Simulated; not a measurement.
# H8Cl2N4ZnHg, r2SCAN: a self-consistent calculation at fixed positions

Program: an electronic-structure code (development build), plane waves with its own PAW datasets. The cell is a crystal's, with a point defect. It was generated, and needn't be a real material.

## Input

Lengths are in Å, energies in eV and positions fractional. Keys for the starting density, mixing and convergence are left out.

```yaml
crystal:
  lattice:
    - [4.835898, 4.252039, 0.000873]
    - [4.830711, -4.246151, -0.004054]
    - [1.190411, -0.001751, -4.24561]
  atoms:
    - { symbol: H, position: [0.319744, 0.004111, 0.487636] }
    - { symbol: H, position: [0.004146, 0.659239, 0.528807] }
    - { symbol: H, position: [0.677281, 0.998749, 0.527743] }
    - { symbol: H, position: [0.972489, 0.322232, 0.47436] }
    - { symbol: Cl, position: [0.287448, 0.280148, 0.003381] }
    - { symbol: Cl, position: [0.712788, 0.721729, 0.000622] }
    - { symbol: "N", position: [0.225218, 0.862617, 0.62946] }
    - { symbol: "N", position: [0.145663, 0.775865, 0.403775] }
    - { symbol: "N", position: [0.773779, 0.136621, 0.402166] }
    - { symbol: "N", position: [0.870838, 0.246336, 0.612618] }
    - { symbol: H, position: [0.398803, 0.742409, 0.676714] }
    - { symbol: H, position: [0.263999, 0.611941, 0.330689] }
    - { symbol: H, position: [0.619592, 0.259844, 0.294267] }
    - { symbol: H, position: [0.72843, 0.384249, 0.675614] }
    - { symbol: Zn, position: [0.976603, 0.010192, 0.996217] }
    - { symbol: Hg, position: [0.49112, 0.47308, 0.37735] }
kpoints:
  mp_grid: { grid: [3, 3, 4], shift: [0.5, 0.0, 0.0] }
magnetization:
  spin_polarized: false
scf:
  occupations: { method: fermi_dirac, width: 0.0328 }
  lower_state_search: "off"
hamiltonian:
  pseudopotentials: { kind: paw }
  xc: r2scan
total_charge: 1
basis:
  ecutwfc: 500
```

## Result

- Free energy: -20989.9687 eV per cell, -1311.8730 eV per atom (its zero depends on the PAW datasets)
- Energy extrapolated to zero smearing: -20989.9645 eV per cell
- Valence electrons: 73
- k-points at the start of the run: 19
- Spin: not polarised

Electrons near each atom are the smooth valence density's integral over a sphere (radii in Å: H 0.66, Cl 1.28, N 1.02, Zn 1.40, Hg 1.40). The spheres may overlap, only waves up to 11 Å⁻¹ are summed, and the values aren't ionic charges.

| Atom | Electrons |
|---|---|
| H 1 | 0.74 |
| H 2 | 0.67 |
| H 3 | 0.76 |
| H 4 | 1.17 |
| Cl 5 | 6.11 |
| Cl 6 | 6.19 |
| N 7 | 5.11 |
| N 8 | 5.07 |
| N 9 | 5.03 |
| N 10 | 5.27 |
| H 11 | 0.61 |
| H 12 | 0.77 |
| H 13 | 0.78 |
| H 14 | 0.68 |
| Zn 15 | 10.90 |
| Hg 16 | 18.83 |

Long-wave Fourier components of the smooth valence density, as its integral over the cell times exp(-iG·r), in electrons:

| h k l | d, Å | Re | Im |
|---|---|---|---|
| 1 0 0 | 6.280 | -3.00 | 0.36 |
| 0 1 0 | 6.271 | -2.56 | -3.76 |
| 1 1 0 | 4.653 | 30.9 | 3.64 |
| 1 -1 0 | 4.249 | 20.8 | 0.21 |
| 0 0 1 | 4.245 | -7.70 | -9.73 |
| 0 1 1 | 3.858 | 12.0 | 11.8 |
| 1 0 1 | 3.857 | 12.8 | 12.7 |
| 1 1 1 | 3.668 | -9.39 | -10.4 |
| 1 0 -1 | 3.254 | 11.4 | -8.22 |
| 0 1 -1 | 3.250 | 13.9 | -8.21 |
| 2 0 0 | 3.140 | 6.28 | 4.14 |
| 0 2 0 | 3.135 | 5.55 | 4.13 |
| 1 -1 -1 | 3.005 | 15.2 | 11.7 |
| 1 -1 1 | 3.001 | 13.9 | -6.47 |

This state isn't known to be the ground state.
